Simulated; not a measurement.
# Sr3OMo, PBE with spin-orbit coupling: a self-consistent calculation at fixed positions

Program: an electronic-structure code (development build), plane waves with its own PAW datasets. The cell is a known structure type with other elements put in, at an estimated volume. It was generated, and needn't be a real material.

## Input

Lengths are in Å, energies in eV and positions fractional. Keys for the starting density, mixing and convergence are left out.

```yaml
crystal:
  lattice:
    - [4.918863, 0.0, 0.0]
    - [0.0, 4.918863, 0.0]
    - [0.0, 0.0, 4.918863]
  atoms:
    - { symbol: Sr, position: [0.0, 0.5, 0.5] }
    - { symbol: Sr, position: [0.5, 0.0, 0.5] }
    - { symbol: Sr, position: [0.5, 0.5, 0.0] }
    - { symbol: O, position: [0.5, 0.5, 0.5] }
    - { symbol: Mo, position: [0.0, 0.0, 0.0], spin: 2, spin_axis: [1.0, 0.0, 0.0] }
kpoints:
  mp_grid: { grid: [4, 4, 4], shift: [0.5, 0.5, 0.5] }
magnetization:
  noncollinear: true
  spin_orbit: true
scf:
  occupations: { method: fermi_dirac }
hamiltonian:
  pseudopotentials: { kind: paw_fr }
  xc: pbe
basis:
  ecutwfc: 420
```

## Result

- Free energy: -16158.2162 eV per cell, -3231.6432 eV per atom (its zero depends on the PAW datasets)
- Energy extrapolated to zero smearing: -16158.1545 eV per cell
- Valence electrons: 50
- k-points at the start of the run: 6
- Spin: spinor wavefunctions
- Total spin moment of the cell: about (3.3, 0.0, 0.0) μB

Electrons near each atom are the smooth valence density's integral over a sphere (radii in Å: Sr 1.40, O 0.95, Mo 1.40). The spheres may overlap, only waves up to 11 Å⁻¹ are summed, and the values aren't ionic charges. The spin moments are the program's own, under a smooth weight round each atom that overlaps its neighbours', so an atom can show some of a neighbour's spin and they needn't add up to the total.

| Atom | Electrons | Spin moment (x, y, z), μB |
|---|---|---|
| Sr 1 | 8.20 | 0.02, 0.00, 0.00 |
| Sr 2 | 8.20 | 0.02, 0.00, 0.00 |
| Sr 3 | 8.20 | 0.02, 0.00, 0.00 |
| O 4 | 5.70 | 0.01, 0.00, 0.00 |
| Mo 5 | 12.36 | 2.01, 0.00, 0.00 |

Long-wave Fourier components of the smooth valence density, as its integral over the cell times exp(-iG·r), in electrons:

| h k l | d, Å | Re | Im |
|---|---|---|---|
| 0 0 1 | 4.919 | -1.54 | 0.00 |
| 0 1 0 | 4.919 | -1.54 | 0.00 |
| 1 0 0 | 4.919 | -1.54 | 0.00 |
| 0 1 1 | 3.478 | 8.34 | 0.00 |
| 0 1 -1 | 3.478 | 8.34 | 0.00 |
| 1 0 1 | 3.478 | 8.34 | 0.00 |
| 1 0 -1 | 3.478 | 8.34 | 0.00 |
| 1 1 0 | 3.478 | 8.34 | 0.00 |
| 1 -1 0 | 3.478 | 8.34 | 0.00 |
| 1 1 1 | 2.840 | 15.7 | 0.00 |
| 1 1 -1 | 2.840 | 15.7 | 0.00 |
| 1 -1 1 | 2.840 | 15.7 | 0.00 |
| 1 -1 -1 | 2.840 | 15.7 | 0.00 |
| 0 0 2 | 2.459 | 20.8 | 0.00 |

This state isn't known to be the ground state.
